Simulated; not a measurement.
# Li2B2O4, r2SCAN: a self-consistent calculation at fixed positions

Program: an electronic-structure code (development build), plane waves with its own PAW datasets. The cell matches entry 9009881 of the Crystallography Open Database, at 1.037 times its volume per atom.

## Input

Lengths are in Å, energies in eV and positions fractional. Keys for the starting density, mixing and convergence are left out.

```yaml
crystal:
  lattice:
    - [-2.12335527, 2.12335527, 3.29486686]
    - [2.12335527, -2.12335527, 3.29486686]
    - [2.12335527, 2.12335527, -3.29486686]
  atoms:
    - { symbol: Li, position: [0.5, 0.5, 0.0] }
    - { symbol: Li, position: [0.25, 0.75, 0.5] }
    - { symbol: B, position: [0.0, 0.0, 0.0] }
    - { symbol: B, position: [0.75, 0.25, 0.5] }
    - { symbol: O, position: [0.375, 0.2824, 0.4074] }
    - { symbol: O, position: [0.7176, 0.125, 0.0926] }
    - { symbol: O, position: [0.875, 0.9676, 0.5926] }
    - { symbol: O, position: [0.0324, 0.625, 0.9074] }
kpoints:
  mp_grid: { grid: [5, 5, 6], shift: [0.0, 0.0, 0.5] }
magnetization:
  spin_polarized: false
scf:
  occupations: { method: fermi_dirac, width: 0.027 }
  lower_state_search: "off"
hamiltonian:
  pseudopotentials: { kind: paw }
  xc: r2scan
basis:
  ecutwfc: 500
```

## Result

- Free energy: -3007.7460 eV per cell, -375.9682 eV per atom (its zero depends on the PAW datasets)
- Energy extrapolated to zero smearing: -3007.7460 eV per cell
- Valence electrons: 36
- k-points at the start of the run: 45
- Spin: not polarised

Electrons near each atom are the smooth valence density's integral over a sphere (radii in Å: Li 1.40, B 1.15, O 0.95). The spheres may overlap, only waves up to 11 Å⁻¹ are summed, and the values aren't ionic charges.

| Atom | Electrons |
|---|---|
| Li 1 | 3.62 |
| Li 2 | 3.62 |
| B 3 | 4.68 |
| B 4 | 4.68 |
| O 5 | 5.99 |
| O 6 | 5.99 |
| O 7 | 5.99 |
| O 8 | 5.99 |

Long-wave Fourier components of the smooth valence density, as its integral over the cell times exp(-iG·r), in electrons:

| h k l | d, Å | Re | Im |
|---|---|---|---|
| 0 1 0 | 3.570 | 3.24 | -3.24 |
| 0 1 -1 | 3.570 | 3.24 | 3.24 |
| 1 0 0 | 3.570 | 3.24 | 3.24 |
| 1 0 -1 | 3.570 | 3.24 | -3.24 |
| 0 2 -1 | 2.219 | 4.37 | -11.8 |
| 1 1 0 | 2.219 | 4.37 | 11.8 |
| 1 1 -2 | 2.219 | 4.37 | 11.8 |
| 2 0 -1 | 2.219 | 4.37 | -11.8 |
| 1 -1 1 | 2.123 | -5.18 | 0.00 |
| 1 -1 -1 | 2.123 | -5.18 | 0.00 |
| 1 2 -2 | 1.951 | -3.46 | 3.46 |
| 1 2 -1 | 1.951 | -3.46 | -3.46 |
| 2 1 -2 | 1.951 | -3.46 | -3.46 |
| 2 1 -1 | 1.951 | -3.46 | 3.46 |

This state isn't known to be the ground state.
